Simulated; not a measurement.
# H6Y6C3, RPBE: a self-consistent calculation at fixed positions

Program: an electronic-structure code (development build), plane waves with its own PAW datasets. The cell is a slab in vacuum. It was generated, and needn't be a real material.

## Input

Lengths are in Å, energies in eV and positions fractional. Keys for the starting density, mixing and convergence are left out.

```yaml
crystal:
  lattice:
    - [3.609498, 0.0, 0.0]
    - [0.332744, -5.71574, 0.0]
    - [0.0, 0.0, 20.557895]
  atoms:
    - { symbol: H, position: [0.556697, 0.611359, 0.070263] }
    - { symbol: H, position: [0.096236, 0.639866, 0.227453] }
    - { symbol: H, position: [0.526352, 0.635748, 0.371217] }
    - { symbol: H, position: [0.0761, 0.418414, 0.129633] }
    - { symbol: H, position: [0.523724, 0.404411, 0.280873] }
    - { symbol: H, position: [0.058683, 0.436383, 0.430287] }
    - { symbol: "Y", position: [0.57927, 0.265657, 0.074262] }
    - { symbol: "Y", position: [0.072574, 0.244218, 0.230166] }
    - { symbol: "Y", position: [0.517274, 0.25028, 0.379604] }
    - { symbol: "Y", position: [0.10243, 0.790982, 0.127314] }
    - { symbol: "Y", position: [0.528514, 0.814469, 0.278462] }
    - { symbol: "Y", position: [0.990795, 0.826751, 0.43328] }
    - { symbol: C, position: [0.078745, 0.97333, 0.031091] }
    - { symbol: C, position: [0.52294, 0.027033, 0.17626] }
    - { symbol: C, position: [0.058983, 0.057588, 0.322967] }
kpoints:
  mp_grid: { grid: [5, 3, 1], shift: [0.0, 0.0, 0.0] }
magnetization:
  spin_polarized: false
scf:
  occupations: { method: fermi_dirac }
  lower_state_search: "off"
hamiltonian:
  pseudopotentials: { kind: paw }
  xc: rpbe
basis:
  ecutwfc: 420
```

## Result

- Free energy: -23984.5522 eV per cell, -1598.9701 eV per atom (its zero depends on the PAW datasets)
- Energy extrapolated to zero smearing: -23984.3905 eV per cell
- Valence electrons: 84
- k-points at the start of the run: 8
- Spin: not polarised

Electrons near each atom are the smooth valence density's integral over a sphere (radii in Å: H 0.66, Y 1.40, C 1.06). The spheres may overlap, only waves up to 11 Å⁻¹ are summed, and the values aren't ionic charges.

| Atom | Electrons |
|---|---|
| H 1 | 0.70 |
| H 2 | 0.70 |
| H 3 | 0.68 |
| H 4 | 0.70 |
| H 5 | 0.69 |
| H 6 | 0.67 |
| Y 7 | 8.93 |
| Y 8 | 9.21 |
| Y 9 | 9.04 |
| Y 10 | 9.14 |
| Y 11 | 9.09 |
| Y 12 | 8.85 |
| C 13 | 3.33 |
| C 14 | 3.75 |
| C 15 | 3.83 |

Long-wave Fourier components of the smooth valence density, as its integral over the cell times exp(-iG·r), in electrons:

| h k l | d, Å | Re | Im |
|---|---|---|---|
| 0 0 1 | 20.558 | 2.81 | -57.8 |
| 0 0 2 | 10.279 | -8.20 | -0.90 |
| 0 0 3 | 6.853 | 2.44 | -16.7 |
| 0 1 0 | 5.716 | 15.3 | -2.53 |
| 0 1 1 | 5.507 | -2.24 | -13.8 |
| 0 1 -1 | 5.507 | 2.84 | 6.76 |
| 0 0 4 | 5.139 | -6.64 | -2.22 |
| 0 1 2 | 4.995 | -1.69 | 2.79 |
| 0 1 -2 | 4.995 | -2.15 | 0.91 |
| 0 1 3 | 4.389 | 1.47 | -6.93 |
| 0 1 -3 | 4.389 | 1.25 | -6.23 |
| 0 0 5 | 4.112 | -0.19 | -11.2 |
| 0 1 4 | 3.822 | -3.19 | 1.36 |
| 0 1 -4 | 3.822 | 6.05 | 0.57 |

This state isn't known to be the ground state.
